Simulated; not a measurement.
# Bi2Se2Te, Hartree-Fock: a self-consistent calculation at fixed positions

Program: an electronic-structure code (development build), plane waves with its own PAW datasets. The cell is strained, with displaced atoms. It was generated, and needn't be a real material.

## Input

Lengths are in Å, energies in eV and positions fractional. Keys for the starting density, mixing and convergence are left out.

```yaml
crystal:
  lattice:
    - [4.090009, 0.066228, -0.046781]
    - [-1.987649, 3.494321, -0.005421]
    - [-2.134505, 1.065451, 9.600996]
  atoms:
    - { symbol: Bi, position: [0.338945, 0.586236, 0.170555] }
    - { symbol: Bi, position: [0.683872, 0.419075, 0.804664] }
    - { symbol: Se, position: [0.193111, 0.82661, 0.66522] }
    - { symbol: Se, position: [0.71318, 0.244685, 0.365253] }
    - { symbol: Te, position: [0.00273, 0.082245, 0.980401] }
kpoints:
  mp_grid: { grid: [4, 4, 1], shift: [0, 0, 0] }
magnetization:
  spin_polarized: false
scf:
  occupations: { method: cold, width: 0.0555 }
hamiltonian:
  pseudopotentials: { kind: paw }
  xc: hf
basis:
  ecutwfc: 420
```

## Result

The hybrid ran on the mesh above. Its free energy and density were then corrected to a 5×5×2 mesh, by adding the change that a PBE run showed between the two meshes.

- Free energy: -42294.1028 eV per cell, -8458.8206 eV per atom (its zero depends on the PAW datasets)
- Valence electrons: 78
- k-points at the start of the run: 10
- Spin: not polarised

Electrons near each atom are the smooth valence density's integral over a sphere (radii in Å: Bi 1.40, Se 1.40, Te 1.40). The spheres may overlap, only waves up to 11 Å⁻¹ are summed, and the values aren't ionic charges.

| Atom | Electrons |
|---|---|
| Bi 1 | 12.68 |
| Bi 2 | 13.02 |
| Se 3 | 15.20 |
| Se 4 | 14.87 |
| Te 5 | 14.55 |

Long-wave Fourier components of the smooth valence density, as its integral over the cell times exp(-iG·r), in electrons:

| h k l | d, Å | Re | Im |
|---|---|---|---|
| 0 0 1 | 9.584 | 8.12 | 4.42 |
| 0 0 2 | 4.792 | -10.6 | 2.53 |
| 1 0 0 | 3.547 | 3.62 | 0.76 |
| 0 1 0 | 3.506 | -0.49 | -6.21 |
| 1 0 -1 | 3.503 | 2.69 | -10.7 |
| 1 -1 -1 | 3.467 | -0.76 | 10.1 |
| 0 1 1 | 3.412 | -9.37 | 2.85 |
| 1 -1 0 | 3.381 | -10.8 | -6.03 |
| 0 0 3 | 3.195 | 14.5 | -6.21 |
| 0 1 -1 | 3.185 | 8.73 | -6.52 |
| 1 0 1 | 3.175 | 10.3 | 4.44 |
| 1 -1 -2 | 3.152 | 7.94 | 13.6 |
| 1 0 -2 | 3.082 | 42.9 | 3.70 |
| 0 1 2 | 2.985 | 40.4 | -7.98 |

This state isn't known to be the ground state.
